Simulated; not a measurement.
# Si2Y4, PBE: a self-consistent calculation at fixed positions

Program: an electronic-structure code (development build), plane waves with its own PAW datasets. The cell is a known structure type with other elements put in, at an estimated volume. It was generated, and needn't be a real material.

## Input

Lengths are in Å, energies in eV and positions fractional. Keys for the starting density, mixing and convergence are left out.

```yaml
crystal:
  lattice:
    - [2.786566, 4.826471, 0.0]
    - [-2.786566, 4.826471, 0.0]
    - [0.0, 0.0, 7.257113]
  atoms:
    - { symbol: Si, position: [0.3333, 0.3334, 0.276] }
    - { symbol: Si, position: [0.6666, 0.6667, 0.776] }
    - { symbol: "Y", position: [0.0, 0.0, 0.028] }
    - { symbol: "Y", position: [0.0, 0.0, 0.528] }
    - { symbol: "Y", position: [0.3333, 0.3334, 0.796] }
    - { symbol: "Y", position: [0.6666, 0.6667, 0.296] }
kpoints:
  mp_grid: { grid: [4, 4, 3], shift: [0.0, 0.0, 0.5] }
magnetization:
  spin_polarized: false
scf:
  occupations: { method: fermi_dirac }
  lower_state_search: "off"
hamiltonian:
  pseudopotentials: { kind: paw }
  xc: pbe
basis:
  ecutwfc: 420
```

## Result

- Free energy: -16666.8446 eV per cell, -2777.8074 eV per atom (its zero depends on the PAW datasets)
- Energy extrapolated to zero smearing: -16666.6855 eV per cell
- Valence electrons: 52
- k-points at the start of the run: 17
- Spin: not polarised

Electrons near each atom are the smooth valence density's integral over a sphere (radii in Å: Si 1.40, Y 1.40). The spheres may overlap, only waves up to 11 Å⁻¹ are summed, and the values aren't ionic charges.

| Atom | Electrons |
|---|---|
| Si 1 | 2.87 |
| Si 2 | 2.87 |
| Y 3 | 8.74 |
| Y 4 | 8.74 |
| Y 5 | 8.73 |
| Y 6 | 8.73 |

Long-wave Fourier components of the smooth valence density, as its integral over the cell times exp(-iG·r), in electrons:

| h k l | d, Å | Re | Im |
|---|---|---|---|
| 0 1 0 | 4.827 | 5.30 | 0.00 |
| 1 0 0 | 4.827 | 5.30 | 0.00 |
| 1 1 0 | 4.827 | 5.30 | 0.00 |
| 0 1 1 | 4.019 | 7.93 | -2.83 |
| 0 1 -1 | 4.019 | -7.93 | -2.82 |
| 1 0 1 | 4.019 | 7.93 | -2.82 |
| 1 0 -1 | 4.019 | -7.93 | -2.83 |
| 1 1 1 | 4.019 | -7.93 | 2.82 |
| 1 1 -1 | 4.019 | 7.93 | 2.82 |
| 0 0 2 | 3.629 | -2.06 | 3.71 |
| 0 1 2 | 2.900 | 14.3 | -6.42 |
| 0 1 -2 | 2.900 | 14.3 | 6.42 |
| 1 0 2 | 2.900 | 14.3 | -6.42 |
| 1 0 -2 | 2.900 | 14.3 | 6.42 |

This state isn't known to be the ground state.
